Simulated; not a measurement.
# Br2As2Sn2, PBE: a self-consistent calculation at fixed positions

Program: an electronic-structure code (development build), plane waves with its own PAW datasets. The cell is a known structure type with other elements put in, at an estimated volume. It was generated, and needn't be a real material.

## Input

Lengths are in Å, energies in eV and positions fractional. Keys for the starting density, mixing and convergence are left out.

```yaml
crystal:
  lattice:
    - [4.007934, 0.0, 0.0]
    - [-2.003967, 3.470977, 0.0]
    - [0.0, 0.0, 12.546772]
  atoms:
    - { symbol: Br, position: [0.3333, 0.6667, 0.0] }
    - { symbol: Br, position: [0.6666, 0.3333, 0.5] }
    - { symbol: As, position: [0.3333, 0.6667, 0.6709] }
    - { symbol: As, position: [0.6666, 0.3333, 0.1709] }
    - { symbol: Sn, position: [0.0, 0.0, 0.2742] }
    - { symbol: Sn, position: [0.0, 0.0, 0.7742] }
kpoints:
  mp_grid: { grid: [5, 5, 2], shift: [0.0, 0.0, 0.5] }
magnetization:
  spin_polarized: false
scf:
  occupations: { method: fermi_dirac }
  lower_state_search: "off"
hamiltonian:
  pseudopotentials: { kind: paw }
  xc: pbe
basis:
  ecutwfc: 420
```

## Result

- Free energy: -27326.9021 eV per cell, -4554.4837 eV per atom (its zero depends on the PAW datasets)
- Energy extrapolated to zero smearing: -27326.8477 eV per cell
- Valence electrons: 72
- k-points at the start of the run: 15
- Spin: not polarised

Electrons near each atom are the smooth valence density's integral over a sphere (radii in Å: Br 1.40, As 1.40, Sn 1.40). The spheres may overlap, only waves up to 11 Å⁻¹ are summed, and the values aren't ionic charges.

| Atom | Electrons |
|---|---|
| Br 1 | 5.95 |
| Br 2 | 5.95 |
| As 3 | 13.92 |
| As 4 | 13.92 |
| Sn 5 | 12.18 |
| Sn 6 | 12.18 |

Long-wave Fourier components of the smooth valence density, as its integral over the cell times exp(-iG·r), in electrons:

| h k l | d, Å | Re | Im |
|---|---|---|---|
| 0 0 2 | 6.273 | -25.9 | -15.4 |
| 0 1 0 | 3.471 | 3.58 | 0.00 |
| 1 0 0 | 3.471 | 3.57 | 0.00 |
| 1 -1 0 | 3.471 | 3.57 | 0.00 |
| 0 1 1 | 3.345 | -16.3 | -2.86 |
| 0 1 -1 | 3.345 | 16.3 | -2.86 |
| 1 0 1 | 3.345 | 16.3 | 2.87 |
| 1 0 -1 | 3.345 | -16.3 | 2.86 |
| 1 -1 1 | 3.345 | -16.3 | -2.87 |
| 1 -1 -1 | 3.345 | 16.3 | -2.86 |
| 0 0 4 | 3.137 | 12.1 | 9.48 |
| 0 1 2 | 3.037 | -13.0 | 13.3 |
| 0 1 -2 | 3.037 | -13.0 | -13.3 |
| 1 0 2 | 3.037 | -13.0 | 13.3 |

This state isn't known to be the ground state.
